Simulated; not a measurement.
# W, PBEsol with spin-orbit coupling: a self-consistent calculation at fixed positions

Program: an electronic-structure code (development build), plane waves with its own PAW datasets. The cell matches entry 9006500 of the Crystallography Open Database, at 1.001 times its volume per atom.

## Input

Lengths are in Å, energies in eV and positions fractional. Keys for the starting density, mixing and convergence are left out.

```yaml
crystal:
  lattice:
    - [-1.59937906, 1.59937906, 1.59937906]
    - [1.59937906, -1.59937906, 1.59937906]
    - [1.59937906, 1.59937906, -1.59937906]
  atoms:
    - { symbol: W, position: [0.0, 0.0, 0.0], spin: 1, spin_axis: [0.57735, 0.57735, -0.57735] }
kpoints:
  mp_grid: { grid: [8, 8, 8], shift: [0.0, 0.0, 0.0] }
magnetization:
  noncollinear: true
  spin_orbit: true
scf:
  occupations: { method: fermi_dirac }
hamiltonian:
  pseudopotentials: { kind: paw_fr }
  xc: pbesol
basis:
  ecutwfc: 420
```

## Result

- Free energy: -10280.7305 eV per cell, -10280.7305 eV per atom (its zero depends on the PAW datasets)
- Energy extrapolated to zero smearing: -10280.7268 eV per cell
- Valence electrons: 14
- k-points at the start of the run: 65
- Spin: spinor wavefunctions, with every site's spin moment under 0.01 μB

Electrons near each atom are the smooth valence density's integral over a sphere (radii in Å: W 1.40). The spheres may overlap, only waves up to 11 Å⁻¹ are summed, and the values aren't ionic charges.

| Atom | Electrons |
|---|---|
| W 1 | 12.59 |

Long-wave Fourier components of the smooth valence density, as its integral over the cell times exp(-iG·r), in electrons:

| h k l | d, Å | Re | Im |
|---|---|---|---|
| 1 0 0 | 2.262 | 4.86 | 0.00 |
| 0 0 1 | 2.262 | 4.86 | 0.00 |
| 0 1 0 | 2.262 | 4.86 | 0.00 |
| 0 1 -1 | 2.262 | 4.86 | 0.00 |
| 1 0 -1 | 2.262 | 4.86 | 0.00 |
| 1 -1 0 | 2.262 | 4.86 | 0.00 |
| 1 1 -1 | 1.599 | 2.20 | 0.00 |
| 1 -1 1 | 1.599 | 2.20 | 0.00 |
| 1 -1 -1 | 1.599 | 2.20 | 0.00 |
| 1 0 1 | 1.306 | 1.06 | 0.00 |
| 1 1 0 | 1.306 | 1.06 | 0.00 |
| 2 0 -1 | 1.306 | 1.06 | 0.00 |
| 0 1 1 | 1.306 | 1.06 | 0.00 |
| 0 1 -2 | 1.306 | 1.06 | 0.00 |

This state isn't known to be the ground state.
